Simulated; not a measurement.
# O6PtNa2H6, RPBE: a self-consistent calculation at fixed positions

Program: an electronic-structure code (development build), plane waves with its own PAW datasets. The cell is disordered. It was generated, and needn't be a real material.

## Input

Lengths are in Å, energies in eV and positions fractional. Keys for the starting density, mixing and convergence are left out.

```yaml
crystal:
  lattice:
    - [5.469915, -0.01996, 0.448884]
    - [0.203565, 5.306416, -0.63771]
    - [0.895857, -0.3817, 5.560677]
  atoms:
    - { symbol: O, position: [0.048574, 0.861378, 0.479402] }
    - { symbol: O, position: [0.814255, 0.078569, 0.401778] }
    - { symbol: O, position: [0.681238, 0.380996, 0.050123] }
    - { symbol: O, position: [0.630424, 0.394586, 0.566225] }
    - { symbol: O, position: [0.794486, 0.577874, 0.316497] }
    - { symbol: O, position: [0.230959, 0.55641, 0.427087] }
    - { symbol: Pt, position: [0.059333, 0.27683, 0.707054] }
    - { symbol: Na, position: [0.830594, 0.821634, 0.946548] }
    - { symbol: Na, position: [0.280849, 0.117785, 0.135538] }
    - { symbol: H, position: [0.010655, 0.441772, 0.086735] }
    - { symbol: H, position: [0.926619, 0.591036, 0.540484] }
    - { symbol: H, position: [0.504212, 0.620069, 0.456084] }
    - { symbol: H, position: [0.662592, 0.061759, 0.692129] }
    - { symbol: H, position: [0.174068, 0.626422, 0.168302] }
    - { symbol: H, position: [0.668401, 0.827049, 0.53436] }
kpoints:
  mp_grid: { grid: [4, 4, 4], shift: [0.0, 0.0, 0.5] }
magnetization:
  spin_polarized: false
scf:
  occupations: { method: fermi_dirac }
  lower_state_search: "off"
hamiltonian:
  pseudopotentials: { kind: paw }
  xc: rpbe
basis:
  ecutwfc: 420
```

## Result

- Free energy: -19000.3085 eV per cell, -1266.6872 eV per atom (its zero depends on the PAW datasets)
- Energy extrapolated to zero smearing: -19000.1918 eV per cell
- Valence electrons: 78
- k-points at the start of the run: 32
- Spin: not polarised

Electrons near each atom are the smooth valence density's integral over a sphere (radii in Å: O 0.95, Pt 1.40, Na 1.40, H 0.66). The spheres may overlap, only waves up to 11 Å⁻¹ are summed, and the values aren't ionic charges.

| Atom | Electrons |
|---|---|
| O 1 | 5.38 |
| O 2 | 5.34 |
| O 3 | 5.32 |
| O 4 | 5.29 |
| O 5 | 5.39 |
| O 6 | 5.41 |
| Pt 7 | 16.60 |
| Na 8 | 8.24 |
| Na 9 | 8.20 |
| H 10 | 0.52 |
| H 11 | 0.46 |
| H 12 | 0.46 |
| H 13 | 0.48 |
| H 14 | 0.47 |
| H 15 | 0.49 |

Long-wave Fourier components of the smooth valence density, as its integral over the cell times exp(-iG·r), in electrons:

| h k l | d, Å | Re | Im |
|---|---|---|---|
| 0 0 1 | 5.382 | -9.57 | 0.43 |
| 1 0 0 | 5.316 | 20.1 | 6.79 |
| 0 1 0 | 5.250 | -4.74 | -12.6 |
| 1 0 1 | 4.360 | -5.53 | 12.4 |
| 0 1 -1 | 4.175 | -3.67 | 1.30 |
| 1 1 0 | 3.874 | -2.94 | -4.36 |
| 1 -1 0 | 3.611 | 11.3 | -2.25 |
| 1 -1 1 | 3.525 | -9.95 | -6.28 |
| 0 1 1 | 3.445 | 14.0 | -0.86 |
| 1 0 -1 | 3.386 | -5.44 | -6.06 |
| 1 1 1 | 3.206 | -6.61 | -5.73 |
| 1 1 -1 | 3.086 | -16.4 | 0.02 |
| 0 0 2 | 2.691 | 7.32 | -3.14 |
| 1 0 2 | 2.683 | -14.3 | 13.0 |

This state isn't known to be the ground state.
